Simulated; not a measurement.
# Co2ScSn, PBEsol +U with spin-orbit coupling: a self-consistent calculation at fixed positions

Program: an electronic-structure code (development build), plane waves with its own PAW datasets. The cell matches entry 1524743 of the Crystallography Open Database, at 0.976 times its volume per atom.

## Input

Lengths are in Å, energies in eV and positions fractional. Keys for the starting density, mixing and convergence are left out.

```yaml
crystal:
  lattice:
    - [0.0, 3.068494, 3.068494]
    - [3.068494, 0.0, 3.068494]
    - [3.068494, 3.068494, 0.0]
  atoms:
    - { symbol: Co, position: [0.25, 0.25, 0.25], spin: 3, spin_axis: [0.70711, 0.70711, 0.0] }
    - { symbol: Co, position: [0.75, 0.75, 0.75], spin: -3, spin_axis: [0.70711, 0.70711, 0.0] }
    - { symbol: Sc, position: [0.5, 0.5, 0.5] }
    - { symbol: Sn, position: [0.0, 0.0, 0.0] }
kpoints:
  mp_grid: { grid: [5, 5, 5], shift: [0.0, 0.0, 0.0] }
magnetization:
  noncollinear: true
  spin_orbit: true
scf:
  occupations: { method: gaussian, width: 0.0309 }
hamiltonian:
  pseudopotentials: { kind: paw_fr }
  xc: pbesol
  hubbard:
    projectors: all-electron-ortho-atomic
    sites: [{ species: Co, l: d, u_eff: 5.33 }]
basis:
  ecutwfc: 420
```

## Result

- Free energy: -18245.6192 eV per cell, -4561.4048 eV per atom (its zero depends on the PAW datasets)
- Energy extrapolated to zero smearing: -18245.6187 eV per cell
- Valence electrons: 59
- k-points at the start of the run: 125 (the crystal's symmetry wasn't imposed)
- Spin: spinor wavefunctions
- Total spin moment of the cell: about (0.0, 0.0, -0.7) μB

Electrons near each atom are the smooth valence density's integral over a sphere (radii in Å: Co 1.39, Sc 1.40, Sn 1.40). The spheres may overlap, only waves up to 11 Å⁻¹ are summed, and the values aren't ionic charges. The spin moments are the program's own, under a smooth weight round each atom that overlaps its neighbours', so an atom can show some of a neighbour's spin and they needn't add up to the total.

| Atom | Electrons | Spin moment (x, y, z), μB |
|---|---|---|
| Co 1 | 16.70 | 1.17, 1.17, -0.36 |
| Co 2 | 16.70 | -1.17, -1.17, -0.36 |
| Sc 3 | 10.04 | 0.00, 0.00, 0.06 |
| Sn 4 | 12.74 | 0.00, 0.00, 0.00 |

Eigenvalues of the Hubbard occupation matrices (spin and orbital together):

- Co 1 3d: 0.10 0.10 0.93 0.93 0.93 0.95 0.95 0.95 0.97 0.97
- Co 2 3d: 0.10 0.10 0.93 0.93 0.93 0.95 0.95 0.95 0.97 0.97

Long-wave Fourier components of the smooth valence density, as its integral over the cell times exp(-iG·r), in electrons:

| h k l | d, Å | Re | Im |
|---|---|---|---|
| 0 0 1 | 3.543 | 2.05 | 0.00 |
| 0 1 0 | 3.543 | 2.05 | 0.00 |
| 1 0 0 | 3.543 | 2.05 | 0.00 |
| 1 1 1 | 3.543 | 2.05 | 0.00 |
| 0 1 1 | 3.068 | -10.7 | 0.00 |
| 1 0 1 | 3.068 | -10.7 | 0.00 |
| 1 1 0 | 3.068 | -10.7 | 0.00 |
| 1 2 1 | 2.170 | 30.8 | 0.00 |
| 2 1 1 | 2.170 | 30.8 | 0.00 |
| 0 1 -1 | 2.170 | 30.8 | 0.00 |
| 1 0 -1 | 2.170 | 30.8 | 0.00 |
| 1 1 2 | 2.170 | 30.8 | 0.00 |
| 1 -1 0 | 2.170 | 30.8 | 0.00 |
| 0 1 2 | 1.850 | 1.02 | 0.00 |

This state isn't known to be the ground state.
